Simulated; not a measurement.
# Bi2CF5, r2SCAN: a self-consistent calculation at fixed positions

Program: an electronic-structure code (development build), plane waves with its own PAW datasets. The cell is a known structure type with other elements put in, then strained and with its atoms displaced. It was generated, and needn't be a real material.

## Input

Lengths are in Å, energies in eV and positions fractional. Keys for the starting density, mixing and convergence are left out.

```yaml
crystal:
  lattice:
    - [0.08414, 4.011287, -0.120806]
    - [3.918884, 0.084205, 0.041901]
    - [1.927386, 2.261628, -7.072509]
  atoms:
    - { symbol: Bi, position: [0.018806, 0.043014, 0.99529] }
    - { symbol: Bi, position: [0.688474, 0.70882, 0.649531] }
    - { symbol: C, position: [0.351982, 0.334226, 0.327733] }
    - { symbol: F, position: [0.605133, 0.131176, 0.779039] }
    - { symbol: F, position: [0.096385, 0.622681, 0.791621] }
    - { symbol: F, position: [0.59404, 0.310237, 0.370866] }
    - { symbol: F, position: [0.003901, 0.2893, 0.393399] }
    - { symbol: F, position: [0.421063, 0.442308, 0.112093] }
kpoints:
  mp_grid: { grid: [5, 5, 3], shift: [0.0, 0.5, 0.5] }
magnetization:
  spin_polarized: false
scf:
  occupations: { method: fermi_dirac }
  lower_state_search: "off"
hamiltonian:
  pseudopotentials: { kind: paw }
  xc: r2scan
basis:
  ecutwfc: 500
```

## Result

- Free energy: -29107.4076 eV per cell, -3638.4259 eV per atom (its zero depends on the PAW datasets)
- Energy extrapolated to zero smearing: -29107.3439 eV per cell
- Valence electrons: 69
- k-points at the start of the run: 38
- Spin: not polarised

Electrons near each atom are the smooth valence density's integral over a sphere (radii in Å: Bi 1.40, C 1.06, F 0.96). The spheres may overlap, only waves up to 11 Å⁻¹ are summed, and the values aren't ionic charges.

| Atom | Electrons |
|---|---|
| Bi 1 | 12.72 |
| Bi 2 | 12.87 |
| C 3 | 6.21 |
| F 4 | 6.82 |
| F 5 | 6.78 |
| F 6 | 7.23 |
| F 7 | 6.96 |
| F 8 | 6.74 |

Long-wave Fourier components of the smooth valence density, as its integral over the cell times exp(-iG·r), in electrons:

| h k l | d, Å | Re | Im |
|---|---|---|---|
| 0 0 1 | 7.022 | 2.03 | 7.50 |
| 1 0 1 | 3.913 | -1.26 | -8.01 |
| 0 1 0 | 3.794 | -3.72 | -8.67 |
| 1 0 0 | 3.789 | 0.46 | 6.23 |
| 0 1 1 | 3.749 | -8.38 | 4.95 |
| 0 0 2 | 3.511 | -3.51 | 4.44 |
| 1 0 2 | 3.139 | 14.3 | 5.43 |
| 0 1 -1 | 3.038 | 23.0 | -4.53 |
| 0 1 2 | 2.970 | 23.8 | -1.50 |
| 1 0 -1 | 2.954 | 12.7 | -10.4 |
| 1 1 1 | 2.862 | 7.88 | -3.62 |
| 1 -1 0 | 2.740 | 8.54 | 0.85 |
| 1 1 2 | 2.675 | 5.83 | -7.93 |
| 1 1 0 | 2.626 | 4.81 | 6.71 |

This state isn't known to be the ground state.
